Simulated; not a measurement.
# Sc4As4, PBE: a self-consistent calculation at fixed positions

Program: an electronic-structure code (development build), plane waves with its own PAW datasets. The cell is a known structure type with other elements put in, then strained and with its atoms displaced. It was generated, and needn't be a real material.

## Input

Lengths are in Å, energies in eV and positions fractional. Keys for the starting density, mixing and convergence are left out.

```yaml
crystal:
  lattice:
    - [-3.377941, 3.446145, 4.196376]
    - [3.327444, -3.232809, 3.979234]
    - [3.278586, 3.133454, -4.020795]
  atoms:
    - { symbol: Sc, position: [0.195089, 0.189076, 0.996944] }
    - { symbol: Sc, position: [0.817413, 0.81961, 0.010575] }
    - { symbol: Sc, position: [0.757449, 0.245205, 0.499407] }
    - { symbol: Sc, position: [0.243496, 0.749842, 0.501546] }
    - { symbol: As, position: [0.301159, 0.288279, 0.605623] }
    - { symbol: As, position: [0.302507, 0.694, 0.997805] }
    - { symbol: As, position: [0.696201, 0.704462, 0.401482] }
    - { symbol: As, position: [0.700106, 0.306056, 0.008647] }
kpoints:
  mp_grid: { grid: [4, 4, 4], shift: [0.0, 0.5, 0.5] }
magnetization:
  spin_polarized: false
scf:
  occupations: { method: fermi_dirac }
  lower_state_search: "off"
hamiltonian:
  pseudopotentials: { kind: paw }
  xc: pbe
basis:
  ecutwfc: 420
```

## Result

- Free energy: -27971.5244 eV per cell, -3496.4405 eV per atom (its zero depends on the PAW datasets)
- Energy extrapolated to zero smearing: -27971.3780 eV per cell
- Valence electrons: 104
- k-points at the start of the run: 32
- Spin: not polarised

Electrons near each atom are the smooth valence density's integral over a sphere (radii in Å: Sc 1.40, As 1.40). The spheres may overlap, only waves up to 11 Å⁻¹ are summed, and the values aren't ionic charges.

| Atom | Electrons |
|---|---|
| Sc 1 | 9.44 |
| Sc 2 | 9.42 |
| Sc 3 | 9.40 |
| Sc 4 | 9.40 |
| As 5 | 14.04 |
| As 6 | 14.03 |
| As 7 | 14.03 |
| As 8 | 14.03 |

Long-wave Fourier components of the smooth valence density, as its integral over the cell times exp(-iG·r), in electrons:

| h k l | d, Å | Re | Im |
|---|---|---|---|
| 1 0 0 | 5.256 | -9.09 | -0.27 |
| 1 0 -1 | 5.163 | -11.8 | -0.45 |
| 0 1 0 | 5.107 | -8.24 | -0.34 |
| 0 1 -1 | 4.993 | -11.2 | -0.61 |
| 1 -1 0 | 4.728 | 5.44 | -0.09 |
| 0 0 1 | 4.590 | 4.89 | -0.41 |
| 1 1 -1 | 4.083 | 20.3 | 1.81 |
| 1 -1 -1 | 3.302 | -7.16 | -0.40 |
| 1 -1 1 | 3.285 | -6.32 | 0.32 |
| 2 0 -1 | 3.163 | 7.80 | 1.25 |
| 1 1 0 | 3.095 | 7.36 | 0.07 |
| 0 2 -1 | 3.023 | 7.77 | 1.76 |
| 1 1 -2 | 3.008 | 7.58 | -0.12 |
| 2 -1 0 | 2.845 | 11.7 | -0.41 |

This state isn't known to be the ground state.
